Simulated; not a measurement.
# HfCo, a composed functional: a self-consistent calculation at fixed positions

Program: an electronic-structure code (development build), plane waves with its own PAW datasets. The cell is a known structure type with other elements put in, at an estimated volume. It was generated, and needn't be a real material.

## Input

Lengths are in Å, energies in eV and positions fractional. Keys for the starting density, mixing and convergence are left out.

```yaml
crystal:
  lattice:
    - [3.375042, 0.0, 0.0]
    - [0.0, 3.375042, 0.0]
    - [0.0, 0.0, 3.375042]
  atoms:
    - { symbol: Hf, position: [0.5, 0.5, 0.5] }
    - { symbol: Co, position: [0.0, 0.0, 0.0] }
kpoints:
  mp_grid: { grid: [3, 3, 3], shift: [0, 0, 0] }
magnetization:
  spin_polarized: false
scf:
  occupations: { method: fermi_dirac }
hamiltonian:
  pseudopotentials: { kind: paw }
  xc:
    exchange: pbe
    correlation: pbe
    exx: { coeff: 0.276, omega: 0.283 }
basis:
  ecutwfc: 420
```

## Result

The hybrid ran on the mesh above. Its free energy and density were then corrected to a 5×5×5 mesh, by adding the change that a PBE run showed between the two meshes.

- Free energy: -20844.8298 eV per cell, -10422.4149 eV per atom (its zero depends on the PAW datasets)
- Valence electrons: 43
- k-points at the start of the run: 4
- Spin: not polarised

Electrons near each atom are the smooth valence density's integral over a sphere (radii in Å: Hf 1.40, Co 1.39). The spheres may overlap, only waves up to 11 Å⁻¹ are summed, and the values aren't ionic charges.

| Atom | Electrons |
|---|---|
| Hf 1 | 23.68 |
| Co 2 | 16.48 |

Long-wave Fourier components of the smooth valence density, as its integral over the cell times exp(-iG·r), in electrons:

| h k l | d, Å | Re | Im |
|---|---|---|---|
| 0 0 1 | 3.375 | -5.15 | 0.00 |
| 0 1 0 | 3.375 | -5.15 | 0.00 |
| 1 0 0 | 3.375 | -5.15 | 0.00 |
| 0 1 1 | 2.386 | 25.4 | 0.00 |
| 0 1 -1 | 2.386 | 25.4 | 0.00 |
| 1 0 1 | 2.386 | 25.4 | 0.00 |
| 1 0 -1 | 2.386 | 25.4 | 0.00 |
| 1 1 0 | 2.386 | 25.4 | 0.00 |
| 1 -1 0 | 2.386 | 25.4 | 0.00 |
| 1 1 1 | 1.949 | -2.52 | 0.00 |
| 1 1 -1 | 1.949 | -2.52 | 0.00 |
| 1 -1 1 | 1.949 | -2.52 | 0.00 |
| 1 -1 -1 | 1.949 | -2.52 | 0.00 |
| 0 0 2 | 1.688 | 17.8 | 0.00 |

A later search on this cell and these settings reached a state 168 meV per atom lower, so the state above isn't the ground state.
